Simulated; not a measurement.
# PtAl2Se4, PBE0: a self-consistent calculation at fixed positions

Program: an electronic-structure code (development build), plane waves with its own PAW datasets. The cell is a known structure type with other elements put in, at an estimated volume. It was generated, and needn't be a real material.

## Input

Lengths are in Å, energies in eV and positions fractional. Keys for the starting density, mixing and convergence are left out.

```yaml
crystal:
  lattice:
    - [0.0, 5.481871, 0.0]
    - [5.481871, 0.0, 0.0]
    - [2.740935, 2.740935, -5.429074]
  atoms:
    - { symbol: Pt, position: [0.0, 0.0, 0.0] }
    - { symbol: Al, position: [0.75, 0.25, 0.5] }
    - { symbol: Se, position: [0.38, 0.39, 0.74] }
    - { symbol: Se, position: [0.61, 0.12, 0.26] }
    - { symbol: Se, position: [0.88, 0.87, 0.74] }
    - { symbol: Se, position: [0.13, 0.62, 0.26] }
    - { symbol: Al, position: [0.5, 0.5, 0.0] }
kpoints:
  mp_grid: { grid: [2, 2, 2], shift: [0, 0, 0] }
magnetization:
  spin_polarized: false
scf:
  occupations: { method: gaussian, width: 0.0432 }
hamiltonian:
  pseudopotentials: { kind: paw }
  xc: pbe0
basis:
  ecutwfc: 420
```

## Result

The hybrid ran on the mesh above. Its free energy and density were then corrected to a 4×4×4 mesh, by adding the change that a PBE run showed between the two meshes.

- Free energy: -35483.5479 eV per cell, -5069.0783 eV per atom (its zero depends on the PAW datasets)
- Valence electrons: 88
- k-points at the start of the run: 4
- Spin: not polarised

Electrons near each atom are the smooth valence density's integral over a sphere (radii in Å: Pt 1.40, Al 1.40, Se 1.40). The spheres may overlap, only waves up to 11 Å⁻¹ are summed, and the values aren't ionic charges.

| Atom | Electrons |
|---|---|
| Pt 1 | 17.12 |
| Al 2 | 2.36 |
| Se 3 | 15.24 |
| Se 4 | 15.24 |
| Se 5 | 15.24 |
| Se 6 | 15.24 |
| Al 7 | 2.36 |

Long-wave Fourier components of the smooth valence density, as its integral over the cell times exp(-iG·r), in electrons:

| h k l | d, Å | Re | Im |
|---|---|---|---|
| 0 0 1 | 5.429 | 11.7 | 0.00 |
| 0 1 1 | 4.894 | 12.0 | 0.22 |
| 1 0 1 | 4.894 | 12.0 | -0.22 |
| 0 1 0 | 4.894 | 12.0 | -0.22 |
| 1 0 0 | 4.894 | 12.0 | 0.22 |
| 1 1 1 | 3.876 | 13.0 | 0.00 |
| 1 -1 0 | 3.876 | 13.0 | 0.00 |
| 1 1 2 | 3.155 | 12.5 | -44.8 |
| 1 -1 1 | 3.155 | 12.5 | 44.8 |
| 1 -1 -1 | 3.155 | 12.5 | -44.8 |
| 1 1 0 | 3.155 | 12.5 | 44.8 |
| 0 1 2 | 3.020 | 11.6 | -1.22 |
| 1 0 2 | 3.020 | 11.6 | 1.22 |
| 0 1 -1 | 3.020 | 11.6 | 1.22 |

This state isn't known to be the ground state.
